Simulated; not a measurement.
# Ni6MnO8, PBE: a self-consistent calculation at fixed positions

Program: an electronic-structure code (development build), plane waves with its own PAW datasets. The cell is disordered. It was generated, and needn't be a real material.

## Input

Lengths are in Å, energies in eV and positions fractional. Keys for the starting density, mixing and convergence are left out.

```yaml
crystal:
  lattice:
    - [4.981178, 0.039449, -0.170505]
    - [-1.087394, 5.431776, 0.048262]
    - [-0.344484, 0.002867, 5.813701]
  atoms:
    - { symbol: Ni, position: [0.179412, 0.285884, 0.654743] }
    - { symbol: Ni, position: [0.962318, 0.660414, 0.684133] }
    - { symbol: Ni, position: [0.520858, 0.772348, 0.722664] }
    - { symbol: Ni, position: [0.651463, 0.325026, 0.446181] }
    - { symbol: Ni, position: [0.533376, 0.414043, 0.988582] }
    - { symbol: Ni, position: [0.749846, 0.83778, 0.120438] }
    - { symbol: Mn, position: [0.160046, 0.624189, 0.095657] }
    - { symbol: O, position: [0.772089, 0.17145, 0.977547] }
    - { symbol: O, position: [0.071709, 0.854873, 0.379136] }
    - { symbol: O, position: [0.049063, 0.045269, 0.921498] }
    - { symbol: O, position: [0.059578, 0.217421, 0.178107] }
    - { symbol: O, position: [0.357493, 0.01728, 0.516185] }
    - { symbol: O, position: [0.835993, 0.011939, 0.529612] }
    - { symbol: O, position: [0.538756, 0.665992, 0.371846] }
    - { symbol: O, position: [0.229672, 0.603808, 0.45966] }
kpoints:
  mp_grid: { grid: [4, 4, 3], shift: [0.0, 0.5, 0.5] }
magnetization:
  spin_polarized: false
scf:
  occupations: { method: fermi_dirac }
  lower_state_search: "off"
hamiltonian:
  pseudopotentials: { kind: paw }
  xc: pbe
basis:
  ecutwfc: 420
```

## Result

- Free energy: -43446.0055 eV per cell, -2896.4004 eV per atom (its zero depends on the PAW datasets)
- Energy extrapolated to zero smearing: -43445.6261 eV per cell
- Valence electrons: 171
- k-points at the start of the run: 24
- Spin: not polarised

Electrons near each atom are the smooth valence density's integral over a sphere (radii in Å: Ni 1.38, Mn 1.40, O 0.95). The spheres may overlap, only waves up to 11 Å⁻¹ are summed, and the values aren't ionic charges.

| Atom | Electrons |
|---|---|
| Ni 1 | 17.56 |
| Ni 2 | 17.62 |
| Ni 3 | 17.63 |
| Ni 4 | 17.33 |
| Ni 5 | 17.52 |
| Ni 6 | 17.79 |
| Mn 7 | 14.27 |
| O 8 | 5.50 |
| O 9 | 5.49 |
| O 10 | 5.44 |
| O 11 | 5.37 |
| O 12 | 5.51 |
| O 13 | 5.46 |
| O 14 | 5.56 |
| O 15 | 5.60 |

Long-wave Fourier components of the smooth valence density, as its integral over the cell times exp(-iG·r), in electrons:

| h k l | d, Å | Re | Im |
|---|---|---|---|
| 0 0 1 | 5.798 | -6.07 | 12.8 |
| 0 1 0 | 5.440 | -16.3 | 13.9 |
| 1 0 0 | 4.874 | -1.18 | 8.84 |
| 1 -1 0 | 4.025 | 16.5 | 6.52 |
| 0 1 1 | 3.974 | -3.66 | 2.82 |
| 0 1 -1 | 3.961 | -1.42 | 10.2 |
| 1 0 -1 | 3.911 | -12.1 | 6.98 |
| 1 0 1 | 3.574 | 9.02 | 8.56 |
| 1 -1 -1 | 3.434 | 17.4 | 6.65 |
| 1 1 0 | 3.333 | 4.07 | 14.5 |
| 1 -1 1 | 3.192 | 11.0 | 12.1 |
| 1 1 -1 | 2.968 | -6.27 | 32.0 |
| 0 0 2 | 2.899 | 17.0 | -29.6 |
| 1 1 1 | 2.817 | 20.1 | -9.77 |

This state isn't known to be the ground state.
